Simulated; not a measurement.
# Be8B2, a composed functional: a self-consistent calculation at fixed positions

Program: an electronic-structure code (development build), plane waves with its own PAW datasets. The cell matches entry 1511458 of the Crystallography Open Database, at 0.972 times its volume per atom.

## Input

Lengths are in Å, energies in eV and positions fractional. Keys for the starting density, mixing and convergence are left out.

```yaml
crystal:
  lattice:
    - [3.3368386, 0.0, 0.0]
    - [0.0, 3.3368386, 0.0]
    - [0.0, 0.0, 6.98269876]
  atoms:
    - { symbol: Be, position: [0.0, 0.0, 0.0] }
    - { symbol: Be, position: [0.5, 0.5, 0.0] }
    - { symbol: Be, position: [0.0, 0.5, 0.481] }
    - { symbol: Be, position: [0.5, 0.0, 0.519] }
    - { symbol: B, position: [0.0, 0.5, 0.169] }
    - { symbol: B, position: [0.5, 0.0, 0.831] }
    - { symbol: Be, position: [0.0, 0.0, 0.304] }
    - { symbol: Be, position: [0.5, 0.5, 0.304] }
    - { symbol: Be, position: [0.5, 0.5, 0.696] }
    - { symbol: Be, position: [0.0, 0.0, 0.696] }
kpoints:
  mp_grid: { grid: [5, 5, 3], shift: [0.5, 0.5, 0.5] }
magnetization:
  spin_polarized: false
scf:
  occupations: { method: fermi_dirac }
  lower_state_search: "off"
hamiltonian:
  pseudopotentials: { kind: paw }
  xc:
    exchange: { pbe: { weight: 1.0, kappa: 0.532, mu: 0.2676 } }
    correlation: pbe
basis:
  ecutwfc: 420
```

## Result

- Free energy: -1056.9171 eV per cell, -105.6917 eV per atom (its zero depends on the PAW datasets)
- Energy extrapolated to zero smearing: -1056.8865 eV per cell
- Valence electrons: 22
- k-points at the start of the run: 12
- Spin: not polarised

Electrons near each atom are the smooth valence density's integral over a sphere (radii in Å: Be 1.31, B 1.15). The spheres may overlap, only waves up to 11 Å⁻¹ are summed, and the values aren't ionic charges.

| Atom | Electrons |
|---|---|
| Be 1 | 2.45 |
| Be 2 | 2.45 |
| Be 3 | 2.56 |
| Be 4 | 2.56 |
| B 5 | 3.22 |
| B 6 | 3.22 |
| Be 7 | 2.64 |
| Be 8 | 2.64 |
| Be 9 | 2.64 |
| Be 10 | 2.64 |

Long-wave Fourier components of the smooth valence density, as its integral over the cell times exp(-iG·r), in electrons:

| h k l | d, Å | Re | Im |
|---|---|---|---|
| 0 0 1 | 6.983 | 0.43 | 0.00 |
| 0 0 2 | 3.491 | -1.16 | 0.00 |
| 0 1 1 | 3.011 | 0.00 | 2.79 |
| 0 1 -1 | 3.011 | 0.00 | -2.79 |
| 1 0 1 | 3.011 | 0.00 | -2.79 |
| 1 0 -1 | 3.011 | 0.00 | 2.79 |
| 0 1 2 | 2.412 | 0.00 | 1.52 |
| 0 1 -2 | 2.412 | 0.00 | -1.52 |
| 1 0 2 | 2.412 | 0.00 | -1.52 |
| 1 0 -2 | 2.412 | 0.00 | 1.52 |
| 1 1 0 | 2.360 | -0.74 | 0.00 |
| 1 -1 0 | 2.360 | -0.74 | 0.00 |
| 0 0 3 | 2.328 | -1.01 | 0.00 |
| 1 1 1 | 2.235 | -0.23 | 0.00 |

This state isn't known to be the ground state.
